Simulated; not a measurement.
# LiBiF6, PBE: a self-consistent calculation at fixed positions

Program: an electronic-structure code (development build), plane waves with its own PAW datasets. The cell is strained, with displaced atoms. It was generated, and needn't be a real material.

## Input

Lengths are in Å, energies in eV and positions fractional. Keys for the starting density, mixing and convergence are left out.

```yaml
crystal:
  lattice:
    - [5.278102, -0.005886, -0.00104]
    - [-2.644149, 4.563477, 0.004123]
    - [0.002462, -3.036608, 4.743615]
  atoms:
    - { symbol: Li, position: [0.504305, 0.018107, 0.506073] }
    - { symbol: Bi, position: [0.005376, 0.981256, 0.998112] }
    - { symbol: F, position: [0.390898, 0.198576, 0.243662] }
    - { symbol: F, position: [0.037333, 0.425812, 0.24237] }
    - { symbol: F, position: [0.822512, 0.850301, 0.255983] }
    - { symbol: F, position: [0.606565, 0.787008, 0.768725] }
    - { symbol: F, position: [0.97207, 0.575917, 0.775719] }
    - { symbol: F, position: [0.201177, 0.180028, 0.777695] }
kpoints:
  mp_grid: { grid: [4, 5, 4], shift: [0.5, 0.0, 0.5] }
magnetization:
  spin_polarized: false
scf:
  occupations: { method: fermi_dirac }
  lower_state_search: "off"
hamiltonian:
  pseudopotentials: { kind: paw }
  xc: pbe
basis:
  ecutwfc: 420
```

## Result

- Free energy: -17450.2731 eV per cell, -2181.2841 eV per atom (its zero depends on the PAW datasets)
- Energy extrapolated to zero smearing: -17450.2731 eV per cell
- Valence electrons: 60
- k-points at the start of the run: 40
- Spin: not polarised

Electrons near each atom are the smooth valence density's integral over a sphere (radii in Å: Li 1.40, Bi 1.40, F 0.96). The spheres may overlap, only waves up to 11 Å⁻¹ are summed, and the values aren't ionic charges.

| Atom | Electrons |
|---|---|
| Li 1 | 2.28 |
| Bi 2 | 14.02 |
| F 3 | 6.77 |
| F 4 | 6.71 |
| F 5 | 6.73 |
| F 6 | 6.73 |
| F 7 | 6.81 |
| F 8 | 6.72 |

Long-wave Fourier components of the smooth valence density, as the integral over the cell of the density times exp(-iG·r), in electrons:

| h k l | d, Å | Re | Im |
|---|---|---|---|
| 0 0 1 | 4.746 | 11.9 | -0.07 |
| 1 -1 0 | 4.355 | 15.7 | -1.36 |
| 1 0 0 | 4.347 | 15.4 | -1.08 |
| 0 1 -1 | 4.341 | 14.6 | 2.36 |
| 1 -1 1 | 3.845 | 9.80 | -1.11 |
| 0 1 0 | 3.843 | 10.0 | 0.49 |
| 1 0 -1 | 3.841 | 11.0 | -0.29 |
| 1 -1 -1 | 2.810 | 10.5 | -1.31 |
| 1 0 1 | 2.807 | 10.5 | -1.74 |
| 0 1 -2 | 2.804 | 11.2 | 0.78 |
| 2 -1 0 | 2.639 | -4.74 | -0.65 |
| 1 -2 1 | 2.637 | -5.90 | -1.09 |
| 1 1 -1 | 2.632 | -4.82 | 0.30 |
| 0 1 1 | 2.417 | -1.44 | -0.39 |

This state isn't known to be the ground state.
